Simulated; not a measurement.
# Pd2S2Cs, a composed functional: a self-consistent calculation at fixed positions

Program: an electronic-structure code (development build), plane waves with its own PAW datasets. The cell is a known structure type with other elements put in, then strained and with its atoms displaced. It was generated, and needn't be a real material.

## Input

Lengths are in Å, energies in eV and positions fractional. Keys for the starting density, mixing and convergence are left out.

```yaml
crystal:
  lattice:
    - [0.056909, 4.050939, 0.075745]
    - [4.075523, 0.056909, 0.001067]
    - [2.06442, 1.926384, -6.558899]
  atoms:
    - { symbol: Pd, position: [0.741142, 0.233102, 0.506068], spin: 1.0 }
    - { symbol: Pd, position: [0.245078, 0.746769, 0.494485], spin: 1.0 }
    - { symbol: S, position: [0.330043, 0.341674, 0.285411], spin: 0.0 }
    - { symbol: S, position: [0.653711, 0.638932, 0.724238], spin: 0.0 }
    - { symbol: Cs, position: [0.014714, 0.006674, 0.998247], spin: 0.0 }
kpoints:
  mp_grid: { grid: [5, 5, 3], shift: [0, 0, 0] }
magnetization:
  spin_polarized: true
scf:
  occupations: { method: fermi_dirac, width: 0.1475 }
hamiltonian:
  pseudopotentials: { kind: paw }
  xc:
    exchange: pbe
    correlation: pbe
    exx: { coeff: 0.206, omega: 0.21 }
basis:
  ecutwfc: 420
```

## Result

- Free energy: -21431.4120 eV per cell, -4286.2824 eV per atom (its zero depends on the PAW datasets)
- Energy extrapolated to zero smearing: -21431.2914 eV per cell
- Valence electrons: 57
- k-points at the start of the run: 38
- Spin: collinear
- Total spin moment of the cell: about 2.2 μB

Electrons near each atom are the smooth valence density's integral over a sphere (radii in Å: Pd 1.40, S 1.32, Cs 1.40). The spheres may overlap, only waves up to 11 Å⁻¹ are summed, and the values aren't ionic charges. The spin moments are the program's own, from other spheres that don't overlap.

| Atom | Electrons | Spin moment, μB |
|---|---|---|
| Pd 1 | 17.32 | 0.62 |
| Pd 2 | 17.32 | 0.61 |
| S 3 | 5.36 | 0.34 |
| S 4 | 5.33 | 0.35 |
| Cs 5 | 6.73 | 0.02 |

Long-wave Fourier components of the smooth valence density, as its integral over the cell times exp(-iG·r), in electrons:

| h k l | d, Å | Re | Im |
|---|---|---|---|
| 0 0 1 | 6.594 | -27.6 | 0.20 |
| 1 0 0 | 3.911 | 0.31 | -0.63 |
| 0 1 1 | 3.893 | -0.65 | -0.32 |
| 0 1 0 | 3.893 | 1.32 | -0.38 |
| 1 0 1 | 3.829 | -1.57 | -0.51 |
| 0 0 2 | 3.297 | 22.8 | 0.34 |
| 1 0 -1 | 3.036 | 9.06 | 0.14 |
| 0 1 2 | 2.989 | 6.58 | -0.10 |
| 0 1 -1 | 2.988 | 5.66 | 0.15 |
| 1 0 2 | 2.923 | 8.09 | -0.18 |
| 1 1 1 | 2.913 | -15.0 | -2.32 |
| 1 -1 0 | 2.832 | -14.9 | 0.27 |
| 1 1 0 | 2.691 | 21.9 | 1.78 |
| 1 1 2 | 2.638 | 22.9 | 1.90 |

This state isn't known to be the ground state.
